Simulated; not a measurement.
# ReBr4, r2SCAN: a self-consistent calculation at fixed positions

Program: an electronic-structure code (development build), plane waves with its own PAW datasets. The system is an isolated atom, molecule or cluster in a periodic box.

## Input

Lengths are in Å, energies in eV and positions fractional. Keys for the starting density, mixing and convergence are left out.

```yaml
crystal:
  lattice:
    - [11.842025, 0.0, 0.0]
    - [0.0, 11.842025, 0.0]
    - [0.0, 0.0, 11.842025]
  atoms:
    - { symbol: Re, position: [0.5, 0.5, 0.5] }
    - { symbol: Br, position: [0.627363584, 0.627363584, 0.627363584] }
    - { symbol: Br, position: [0.627363584, 0.372636416, 0.372636416] }
    - { symbol: Br, position: [0.372636416, 0.627363584, 0.372636416] }
    - { symbol: Br, position: [0.372636416, 0.372636416, 0.627363584] }
kpoints:
  mp_grid: { grid: [1, 1, 1], shift: [0.0, 0.0, 0.0] }
magnetization:
  spin_polarized: false
scf:
  occupations: { method: gaussian, width: 0.1242 }
  lower_state_search: "off"
hamiltonian:
  pseudopotentials: { kind: paw }
  xc: r2scan
basis:
  ecutwfc: 500
```

## Result

- Free energy: -22050.6522 eV per cell, -4410.1304 eV per atom (its zero depends on the PAW datasets)
- Energy extrapolated to zero smearing: -22050.5964 eV per cell
- Valence electrons: 43
- k-points at the start of the run: 1
- Spin: not polarised

Electrons near each atom are the smooth valence density's integral over a sphere (radii in Å: Re 1.40, Br 1.40). The spheres may overlap, only waves up to 11 Å⁻¹ are summed, and the values aren't ionic charges.

| Atom | Electrons |
|---|---|
| Re 1 | 13.02 |
| Br 2 | 5.96 |
| Br 3 | 5.96 |
| Br 4 | 5.96 |
| Br 5 | 5.96 |

Long-wave Fourier components of the smooth valence density, as its integral over the cell times exp(-iG·r), in electrons:

| h k l | d, Å | Re | Im |
|---|---|---|---|
| 0 0 1 | 11.842 | -32.7 | 0.00 |
| 0 1 0 | 11.842 | -32.7 | 0.00 |
| 1 0 0 | 11.842 | -32.7 | 0.00 |
| 0 1 1 | 8.374 | 25.7 | 0.00 |
| 0 1 -1 | 8.374 | 25.7 | 0.00 |
| 1 0 1 | 8.374 | 25.7 | 0.00 |
| 1 0 -1 | 8.374 | 25.7 | 0.00 |
| 1 1 0 | 8.374 | 25.7 | 0.00 |
| 1 -1 0 | 8.374 | 25.7 | 0.00 |
| 1 1 1 | 6.837 | -20.9 | -8.62 |
| 1 1 -1 | 6.837 | -20.9 | 8.62 |
| 1 -1 1 | 6.837 | -20.9 | 8.62 |
| 1 -1 -1 | 6.837 | -20.9 | -8.62 |
| 0 0 2 | 5.921 | 11.8 | 0.00 |

This state isn't known to be the ground state.
